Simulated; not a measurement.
# La4Fe4O12, PBE +U: a self-consistent calculation at fixed positions

Program: an electronic-structure code (development build), plane waves with its own PAW datasets. The cell matches entry 1561808 of the Crystallography Open Database, at 0.975 times its volume per atom.

## Input

Lengths are in Å, energies in eV and positions fractional. Keys for the starting density, mixing and convergence are left out.

```yaml
crystal:
  lattice:
    - [0.0, 3.22184228, 9.0435723]
    - [-2.79019984, -1.61092114, 9.0435723]
    - [2.79019984, -1.61092114, 9.0435723]
  atoms:
    - { symbol: La, position: [0.125, 0.125, 0.125] }
    - { symbol: La, position: [0.625, 0.625, 0.625] }
    - { symbol: La, position: [0.375, 0.375, 0.375] }
    - { symbol: La, position: [0.875, 0.875, 0.875] }
    - { symbol: Fe, position: [0.0, 0.0, 0.0] }
    - { symbol: Fe, position: [0.5, 0.5, 0.5] }
    - { symbol: Fe, position: [0.25, 0.25, 0.25] }
    - { symbol: Fe, position: [0.75, 0.75, 0.75] }
    - { symbol: O, position: [0.37495, 0.81709, 0.93291] }
    - { symbol: O, position: [0.87495, 0.31709, 0.43291] }
    - { symbol: O, position: [0.43291, 0.87495, 0.31709] }
    - { symbol: O, position: [0.93291, 0.37495, 0.81709] }
    - { symbol: O, position: [0.31709, 0.43291, 0.87495] }
    - { symbol: O, position: [0.81709, 0.93291, 0.37495] }
    - { symbol: O, position: [0.12505, 0.68291, 0.56709] }
    - { symbol: O, position: [0.62505, 0.18291, 0.06709] }
    - { symbol: O, position: [0.06709, 0.62505, 0.18291] }
    - { symbol: O, position: [0.56709, 0.12505, 0.68291] }
    - { symbol: O, position: [0.18291, 0.06709, 0.62505] }
    - { symbol: O, position: [0.68291, 0.56709, 0.12505] }
kpoints:
  mp_grid: { grid: [4, 4, 4], shift: [0.5, 0.5, 0.5] }
magnetization:
  spin_polarized: true
scf:
  occupations: { method: fermi_dirac }
hamiltonian:
  pseudopotentials: { kind: paw }
  xc: pbe
  hubbard:
    projectors: all-electron-ortho-atomic
    sites: [{ species: Fe, l: d, u_eff: 5.77 }]
basis:
  ecutwfc: 420
```

## Result

- Free energy: -49740.3781 eV per cell, -2487.0189 eV per atom (its zero depends on the PAW datasets)
- Energy extrapolated to zero smearing: -49740.3781 eV per cell
- Valence electrons: 180
- k-points at the start of the run: 12
- Spin: collinear
- Total spin moment of the cell: about 0.0 μB

Electrons near each atom are the smooth valence density's integral over a sphere (radii in Å: La 1.40, Fe 1.40, O 0.95). The spheres may overlap, only waves up to 11 Å⁻¹ are summed, and the values aren't ionic charges. The spin moments are the program's own, from other spheres that don't overlap.

| Atom | Electrons | Spin moment, μB |
|---|---|---|
| La 1 | 8.16 | 0.00 |
| La 2 | 8.16 | 0.00 |
| La 3 | 8.16 | 0.00 |
| La 4 | 8.16 | 0.00 |
| Fe 5 | 16.01 | -3.89 |
| Fe 6 | 16.01 | -3.89 |
| Fe 7 | 16.00 | 3.89 |
| Fe 8 | 16.00 | 3.89 |
| O 9 | 5.72 | 0.00 |
| O 10 | 5.72 | 0.00 |
| O 11 | 5.72 | 0.00 |
| O 12 | 5.72 | 0.00 |
| O 13 | 5.72 | 0.00 |
| O 14 | 5.72 | 0.00 |
| O 15 | 5.72 | 0.00 |
| O 16 | 5.72 | 0.00 |
| O 17 | 5.72 | 0.00 |
| O 18 | 5.72 | 0.00 |
| O 19 | 5.72 | 0.00 |
| O 20 | 5.72 | 0.00 |

Long-wave Fourier components of the smooth valence density, as its integral over the cell times exp(-iG·r), in electrons:

| h k l | d, Å | Re | Im |
|---|---|---|---|
| 2 2 2 | 4.522 | 0.04 | 0.00 |
| 1 2 1 | 3.936 | 45.2 | 0.00 |
| 2 1 1 | 3.936 | 45.2 | 0.00 |
| 1 1 2 | 3.936 | 45.2 | 0.00 |
| 0 1 -1 | 2.790 | 37.4 | 0.00 |
| 1 0 -1 | 2.790 | 37.4 | 0.00 |
| 1 -1 0 | 2.790 | 37.4 | 0.00 |
| 3 3 2 | 2.776 | 41.7 | 0.00 |
| 2 3 3 | 2.776 | 41.7 | 0.00 |
| 3 2 3 | 2.776 | 41.7 | 0.00 |
| 2 3 1 | 2.374 | 20.7 | 0.00 |
| 3 2 1 | 2.374 | -20.7 | 0.00 |
| 1 3 2 | 2.374 | -20.7 | 0.00 |
| 3 1 2 | 2.374 | 20.7 | 0.00 |

This state isn't known to be the ground state.
